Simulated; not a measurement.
# CsZn4As3, r2SCAN: a self-consistent calculation at fixed positions

Program: an electronic-structure code (development build), plane waves with its own PAW datasets. The cell is a known structure type with other elements put in, at an estimated volume. It was generated, and needn't be a real material.

## Input

Lengths are in Å, energies in eV and positions fractional. Keys for the starting density, mixing and convergence are left out.

```yaml
crystal:
  lattice:
    - [4.202216, 0.0, 0.0]
    - [0.0, 4.202216, 0.0]
    - [0.0, 0.0, 10.431498]
  atoms:
    - { symbol: Cs, position: [0.0, 0.0, 0.5] }
    - { symbol: Zn, position: [0.0, 0.5, 0.15912] }
    - { symbol: Zn, position: [0.5, 0.0, 0.15912] }
    - { symbol: Zn, position: [0.0, 0.5, 0.84088] }
    - { symbol: Zn, position: [0.5, 0.0, 0.84088] }
    - { symbol: As, position: [0.5, 0.5, 0.29233] }
    - { symbol: As, position: [0.5, 0.5, 0.70767] }
    - { symbol: As, position: [0.0, 0.0, 0.0] }
kpoints:
  mp_grid: { grid: [4, 4, 2], shift: [0.0, 0.0, 0.0] }
magnetization:
  spin_polarized: false
scf:
  occupations: { method: fermi_dirac, width: 0.0129 }
  lower_state_search: "off"
hamiltonian:
  pseudopotentials: { kind: paw }
  xc: r2scan
basis:
  ecutwfc: 500
```

## Result

- Free energy: -33585.3437 eV per cell, -4198.1680 eV per atom (its zero depends on the PAW datasets)
- Energy extrapolated to zero smearing: -33585.3437 eV per cell
- Valence electrons: 102
- k-points at the start of the run: 12
- Spin: not polarised

Electrons near each atom are the smooth valence density's integral over a sphere (radii in Å: Cs 1.40, Zn 1.40, As 1.40). The spheres may overlap, only waves up to 11 Å⁻¹ are summed, and the values aren't ionic charges.

| Atom | Electrons |
|---|---|
| Cs 1 | 6.75 |
| Zn 2 | 11.23 |
| Zn 3 | 11.23 |
| Zn 4 | 11.23 |
| Zn 5 | 11.23 |
| As 6 | 14.24 |
| As 7 | 14.24 |
| As 8 | 14.26 |

Long-wave Fourier components of the smooth valence density, as its integral over the cell times exp(-iG·r), in electrons:

| h k l | d, Å | Re | Im |
|---|---|---|---|
| 0 0 1 | 10.431 | 23.7 | 0.00 |
| 0 0 2 | 5.216 | -20.9 | 0.00 |
| 0 1 0 | 4.202 | -7.32 | 0.00 |
| 1 0 0 | 4.202 | -7.32 | 0.00 |
| 0 1 1 | 3.898 | 13.4 | 0.00 |
| 0 1 -1 | 3.898 | 13.4 | 0.00 |
| 1 0 1 | 3.898 | 13.4 | 0.00 |
| 1 0 -1 | 3.898 | 13.4 | 0.00 |
| 0 0 3 | 3.477 | -12.8 | 0.00 |
| 0 1 2 | 3.272 | 32.6 | 0.00 |
| 0 1 -2 | 3.272 | 32.6 | 0.00 |
| 1 0 2 | 3.272 | 32.6 | 0.00 |
| 1 0 -2 | 3.272 | 32.6 | 0.00 |
| 1 1 0 | 2.971 | -0.41 | 0.00 |

This state isn't known to be the ground state.
